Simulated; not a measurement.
# Zn3Cu2, a composed functional: a self-consistent calculation at fixed positions

Program: an electronic-structure code (development build), plane waves with its own PAW datasets. The cell is a crystal's, with a point defect. It was generated, and needn't be a real material.

## Input

Lengths are in Å, energies in eV and positions fractional. Keys for the starting density, mixing and convergence are left out.

```yaml
crystal:
  lattice:
    - [2.549724, 4.566334, -0.114582]
    - [-2.540154, 4.560809, -0.062593]
    - [-0.041501, -0.081656, 4.2817]
  atoms:
    - { symbol: Zn, position: [0.466181, 0.501611, 0.506754] }
    - { symbol: Zn, position: [0.49074, 0.976065, 0.482648] }
    - { symbol: Zn, position: [0.991145, 0.494912, 0.497972] }
    - { symbol: Cu, position: [0.322804, 0.340604, 0.982282] }
    - { symbol: Cu, position: [0.655324, 0.670302, 0.995641] }
kpoints:
  mp_grid: { grid: [4, 4, 4], shift: [0.5, 0.0, 0.0] }
magnetization:
  spin_polarized: false
scf:
  occupations: { method: fermi_dirac }
  lower_state_search: "off"
hamiltonian:
  pseudopotentials: { kind: paw }
  xc: { exchange: r2scan, correlation: pbe }
basis:
  ecutwfc: 500
```

## Result

- Free energy: -23234.5270 eV per cell, -4646.9054 eV per atom (its zero depends on the PAW datasets)
- Energy extrapolated to zero smearing: -23234.4937 eV per cell
- Valence electrons: 74
- k-points at the start of the run: 32
- Spin: not polarised

Electrons near each atom are the smooth valence density's integral over a sphere (radii in Å: Zn 1.40, Cu 1.40). The spheres may overlap, only waves up to 11 Å⁻¹ are summed, and the values aren't ionic charges.

| Atom | Electrons |
|---|---|
| Zn 1 | 11.28 |
| Zn 2 | 11.35 |
| Zn 3 | 11.34 |
| Cu 4 | 18.37 |
| Cu 5 | 18.37 |

Long-wave Fourier components of the smooth valence density, as its integral over the cell times exp(-iG·r), in electrons:

| h k l | d, Å | Re | Im |
|---|---|---|---|
| 1 1 0 | 4.561 | -26.3 | -1.49 |
| 1 0 0 | 4.447 | -26.4 | -3.28 |
| 0 1 0 | 4.441 | -27.0 | 1.88 |
| 0 0 1 | 4.279 | 3.49 | 1.52 |
| 1 1 -1 | 3.182 | -4.51 | -0.13 |
| 1 0 -1 | 3.140 | -7.60 | 1.38 |
| 0 1 -1 | 3.083 | -7.39 | 1.75 |
| 0 1 1 | 3.079 | -5.05 | -2.76 |
| 1 1 1 | 3.062 | -7.09 | 0.56 |
| 1 0 1 | 3.029 | -5.14 | 0.40 |
| 2 1 0 | 2.612 | 19.9 | 0.65 |
| 1 2 0 | 2.608 | 20.1 | -3.28 |
| 1 -1 0 | 2.545 | 19.1 | 5.00 |
| 2 2 0 | 2.280 | 6.87 | 5.98 |

This state isn't known to be the ground state.
